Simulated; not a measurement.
# S4Fe3, r2SCAN0: a self-consistent calculation at fixed positions

Program: an electronic-structure code (development build), plane waves with its own PAW datasets. The cell is a known structure type with other elements put in, at an estimated volume. It was generated, and needn't be a real material.

## Input

Lengths are in Å, energies in eV and positions fractional. Keys for the starting density, mixing and convergence are left out.

```yaml
crystal:
  lattice:
    - [0.0, 3.397407, 0.0]
    - [2.807481, -1.698704, 5.409083]
    - [5.956257, 0.0, 0.0]
  atoms:
    - { symbol: S, position: [0.3889, 0.7778, 0.9477] }
    - { symbol: S, position: [0.6111, 0.2222, 0.0523] }
    - { symbol: Fe, position: [0.2429, 0.4858, 0.8002] }
    - { symbol: Fe, position: [0.7571, 0.5142, 0.1998] }
    - { symbol: S, position: [0.8623, 0.7246, 0.4747] }
    - { symbol: S, position: [0.1377, 0.2754, 0.5253] }
    - { symbol: Fe, position: [0.5, 0.0, 0.5] }
kpoints:
  mp_grid: { grid: [4, 2, 2], shift: [0, 0, 0] }
magnetization:
  spin_polarized: false
scf:
  occupations: { method: fermi_dirac, width: 0.0606 }
hamiltonian:
  pseudopotentials: { kind: paw }
  xc: r2scan0
basis:
  ecutwfc: 500
```

## Result

The hybrid ran on the mesh above. Its free energy and density were then corrected to a 6×4×4 mesh, by adding the change that an r2SCAN run showed between the two meshes.

- Free energy: -17071.9000 eV per cell, -2438.8429 eV per atom (its zero depends on the PAW datasets)
- Valence electrons: 72
- k-points at the start of the run: 12
- Spin: not polarised

Electrons near each atom are the smooth valence density's integral over a sphere (radii in Å: S 1.32, Fe 1.40). The spheres may overlap, only waves up to 11 Å⁻¹ are summed, and the values aren't ionic charges.

| Atom | Electrons |
|---|---|
| S 1 | 5.42 |
| S 2 | 5.42 |
| Fe 3 | 15.70 |
| Fe 4 | 15.70 |
| S 5 | 5.38 |
| S 6 | 5.38 |
| Fe 7 | 15.68 |

Long-wave Fourier components of the smooth valence density, as the integral over the cell of the density times exp(-iG·r), in electrons:

| h k l | d, Å | Re | Im |
|---|---|---|---|
| 0 1 0 | 5.409 | -13.9 | 0.00 |
| 0 0 1 | 5.287 | -5.73 | 0.00 |
| 0 1 1 | 5.148 | -18.9 | 0.00 |
| 1 0 0 | 3.241 | -11.5 | 0.00 |
| 1 -1 0 | 3.241 | -11.4 | 0.00 |
| 0 1 -1 | 3.128 | -18.2 | 0.00 |
| 0 2 1 | 3.042 | -8.91 | 0.00 |
| 0 1 2 | 2.977 | 26.0 | 0.00 |
| 1 0 1 | 2.951 | 27.8 | 0.00 |
| 1 -1 -1 | 2.951 | 27.8 | 0.00 |
| 0 2 0 | 2.704 | 23.7 | 0.00 |
| 0 0 2 | 2.643 | 0.59 | 0.00 |
| 1 0 -1 | 2.608 | -15.6 | 0.00 |
| 1 -1 1 | 2.608 | -15.5 | 0.00 |

This state isn't known to be the ground state. Spin polarisation was switched off, and a magnetic state may lie much lower.
